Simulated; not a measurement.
# Si2Sc3S8NaP, r2SCAN: a self-consistent calculation at fixed positions

Program: an electronic-structure code (development build), plane waves with its own PAW datasets. The cell is a crystal's, with a point defect. It was generated, and needn't be a real material.

## Input

Lengths are in Å, energies in eV and positions fractional. Keys for the starting density, mixing and convergence are left out.

```yaml
crystal:
  lattice:
    - [3.957851, 6.607511, -0.096154]
    - [-3.875451, 6.559938, -0.150839]
    - [0.0438, -0.114217, 6.195962]
  atoms:
    - { symbol: Si, position: [0.674164, 0.64743, 0.391348] }
    - { symbol: Si, position: [0.312045, 0.340432, 0.605738] }
    - { symbol: Sc, position: [0.478428, 0.510758, 0.010874] }
    - { symbol: Sc, position: [0.99707, 0.47679, 0.998986] }
    - { symbol: Sc, position: [0.507239, 0.997956, 0.986816] }
    - { symbol: S, position: [0.645248, 0.702963, 0.785967] }
    - { symbol: S, position: [0.291777, 0.348469, 0.250931] }
    - { symbol: S, position: [0.364088, 0.829472, 0.200297] }
    - { symbol: S, position: [0.817779, 0.348613, 0.209982] }
    - { symbol: S, position: [0.810096, 0.816448, 0.274228] }
    - { symbol: S, position: [0.191536, 0.162918, 0.74429] }
    - { symbol: S, position: [0.162016, 0.659174, 0.742338] }
    - { symbol: S, position: [0.630573, 0.180797, 0.781026] }
    - { symbol: Na, position: [0.971299, 0.016115, 0.490444] }
    - { symbol: P, position: [0.01466, 0.900799, 0.947219] }
kpoints:
  mp_grid: { grid: [3, 3, 3], shift: [0.0, 0.0, 0.5] }
magnetization:
  spin_polarized: false
scf:
  occupations: { method: fermi_dirac }
  lower_state_search: "off"
hamiltonian:
  pseudopotentials: { kind: paw }
  xc: r2scan
basis:
  ecutwfc: 500
```

## Result

- Free energy: -17210.0368 eV per cell, -1147.3358 eV per atom (its zero depends on the PAW datasets)
- Energy extrapolated to zero smearing: -17209.9523 eV per cell
- Valence electrons: 103
- k-points at the start of the run: 14
- Spin: not polarised

Electrons near each atom are the smooth valence density's integral over a sphere (radii in Å: Si 1.40, Sc 1.40, S 1.32, Na 1.40, P 1.39). The spheres may overlap, only waves up to 11 Å⁻¹ are summed, and the values aren't ionic charges.

| Atom | Electrons |
|---|---|
| Si 1 | 3.42 |
| Si 2 | 3.59 |
| Sc 3 | 9.51 |
| Sc 4 | 9.49 |
| Sc 5 | 9.73 |
| S 6 | 5.45 |
| S 7 | 5.47 |
| S 8 | 5.43 |
| S 9 | 5.45 |
| S 10 | 5.44 |
| S 11 | 5.46 |
| S 12 | 5.64 |
| S 13 | 5.40 |
| Na 14 | 8.27 |
| P 15 | 4.49 |

Long-wave Fourier components of the smooth valence density, as its integral over the cell times exp(-iG·r), in electrons:

| h k l | d, Å | Re | Im |
|---|---|---|---|
| 1 0 0 | 6.768 | -2.61 | -0.38 |
| 0 1 0 | 6.693 | -1.99 | 1.90 |
| 1 1 0 | 6.580 | -5.10 | 1.34 |
| 0 0 1 | 6.192 | 22.5 | 1.18 |
| 0 1 -1 | 4.618 | -13.7 | -1.50 |
| 1 1 -1 | 4.596 | -5.38 | -1.82 |
| 1 0 -1 | 4.584 | -17.4 | -0.46 |
| 1 0 1 | 4.553 | -8.93 | -1.61 |
| 0 1 1 | 4.476 | -9.23 | 5.27 |
| 1 1 1 | 4.428 | -14.9 | -2.63 |
| 1 -1 0 | 3.916 | 4.70 | 4.37 |
| 2 1 0 | 3.848 | 6.00 | 1.99 |
| 1 2 0 | 3.807 | 3.86 | 2.77 |
| 2 0 0 | 3.384 | 14.9 | 1.46 |

This state isn't known to be the ground state.
